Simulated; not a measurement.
# NiC, HSE06: a self-consistent calculation at fixed positions

Program: an electronic-structure code (development build), plane waves with its own PAW datasets. The cell is a known structure type with other elements put in, then strained and with its atoms displaced. It was generated, and needn't be a real material.

## Input

Lengths are in Å, energies in eV and positions fractional. Keys for the starting density, mixing and convergence are left out.

```yaml
crystal:
  lattice:
    - [2.492507, -0.006624, 0.026523]
    - [-0.006624, 2.395004, 0.015278]
    - [0.026523, 0.015278, 2.470053]
  atoms:
    - { symbol: Ni, position: [0.508537, 0.484255, 0.475302], spin: 2.0 }
    - { symbol: C, position: [0.987774, 0.016131, 0.023561] }
kpoints:
  mp_grid: { grid: [4, 5, 4], shift: [0, 0, 0] }
magnetization:
  spin_polarized: true
scf:
  occupations: { method: fermi_dirac }
hamiltonian:
  pseudopotentials: { kind: paw }
  xc: hse06
basis:
  ecutwfc: 420
```

## Result

The hybrid ran on the mesh above. Its free energy and density were then corrected to a 7×7×7 mesh, by adding the change that a PBE run showed between the two meshes.

- Free energy: -6085.2831 eV per cell, -3042.6416 eV per atom (its zero depends on the PAW datasets)
- Valence electrons: 22
- k-points at the start of the run: 42
- Spin: collinear, with every site's spin moment under 0.01 μB

Electrons near each atom are the smooth valence density's integral over a sphere (radii in Å: Ni 1.38, C 1.06). The spheres may overlap, only waves up to 11 Å⁻¹ are summed, and the values aren't ionic charges.

| Atom | Electrons |
|---|---|
| Ni 1 | 18.84 |
| C 2 | 3.75 |

Long-wave Fourier components of the smooth valence density, as its integral over the cell times exp(-iG·r), in electrons:

| h k l | d, Å | Re | Im |
|---|---|---|---|
| 1 0 0 | 2.492 | -10.6 | 0.81 |
| 0 0 1 | 2.470 | -10.4 | -2.18 |
| 0 1 0 | 2.395 | -10.3 | -1.37 |
| 1 0 1 | 1.773 | 10.2 | 0.90 |
| 1 0 -1 | 1.736 | 9.74 | -1.76 |
| 1 -1 0 | 1.732 | 9.80 | -1.28 |
| 0 1 1 | 1.730 | 9.60 | 2.14 |
| 1 1 0 | 1.722 | 9.85 | 0.40 |
| 0 1 -1 | 1.708 | 9.75 | -0.48 |
| 1 1 1 | 1.429 | -6.89 | -1.52 |
| 1 -1 1 | 1.422 | -6.99 | -0.01 |
| 1 -1 -1 | 1.414 | -6.64 | 2.29 |
| 1 1 -1 | 1.397 | -6.83 | 0.81 |
| 2 0 0 | 1.246 | 6.11 | -0.62 |

This state isn't known to be the ground state.
